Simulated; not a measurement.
# Rh2BaB2, HSE06: a self-consistent calculation at fixed positions

Program: an electronic-structure code (development build), plane waves with its own PAW datasets. The cell matches entry 7209430 of the Crystallography Open Database, at 1.021 times its volume per atom.

## Input

Lengths are in Å, energies in eV and positions fractional. Keys for the starting density, mixing and convergence are left out.

```yaml
crystal:
  lattice:
    - [0.0, 3.942075, 0.0]
    - [3.942075, 0.0, 0.0]
    - [1.971038, 1.971038, -5.663901]
  atoms:
    - { symbol: Rh, position: [0.75, 0.25, 0.5] }
    - { symbol: Rh, position: [0.25, 0.75, 0.5] }
    - { symbol: Ba, position: [0.0, 0.0, 0.0] }
    - { symbol: B, position: [0.319, 0.319, 0.362] }
    - { symbol: B, position: [0.681, 0.681, 0.638] }
kpoints:
  mp_grid: { grid: [3, 3, 2], shift: [0, 0, 0] }
magnetization:
  spin_polarized: false
scf:
  occupations: { method: fermi_dirac }
hamiltonian:
  pseudopotentials: { kind: paw }
  xc: hse06
basis:
  ecutwfc: 420
```

## Result

The hybrid ran on the mesh above. Its free energy and density were then corrected to a 5×5×3 mesh, by adding the change that a PBE run showed between the two meshes.

- Free energy: -19078.8279 eV per cell, -3815.7656 eV per atom (its zero depends on the PAW datasets)
- Valence electrons: 50
- k-points at the start of the run: 8
- Spin: not polarised

Electrons near each atom are the smooth valence density's integral over a sphere (radii in Å: Rh 1.40, Ba 1.40, B 1.15). The spheres may overlap, only waves up to 11 Å⁻¹ are summed, and the values aren't ionic charges.

| Atom | Electrons |
|---|---|
| Rh 1 | 16.70 |
| Rh 2 | 16.70 |
| Ba 3 | 7.37 |
| B 4 | 2.92 |
| B 5 | 2.92 |

Long-wave Fourier components of the smooth valence density, as its integral over the cell times exp(-iG·r), in electrons:

| h k l | d, Å | Re | Im |
|---|---|---|---|
| 0 0 1 | 5.664 | -25.7 | 0.00 |
| 0 1 0 | 3.723 | 3.26 | 0.00 |
| 0 1 1 | 3.723 | 3.26 | 0.00 |
| 1 0 0 | 3.723 | 3.26 | 0.00 |
| 1 0 1 | 3.723 | 3.26 | 0.00 |
| 0 0 2 | 2.832 | 22.7 | 0.00 |
| 1 1 1 | 2.788 | -14.8 | 0.00 |
| 1 -1 0 | 2.788 | -14.7 | 0.00 |
| 0 1 2 | 2.727 | 4.92 | 0.00 |
| 0 1 -1 | 2.727 | 4.92 | 0.00 |
| 1 0 2 | 2.727 | 4.92 | 0.00 |
| 1 0 -1 | 2.727 | 4.92 | 0.00 |
| 1 1 0 | 2.501 | 19.0 | 0.00 |
| 1 1 2 | 2.501 | 19.0 | 0.00 |

This state isn't known to be the ground state.
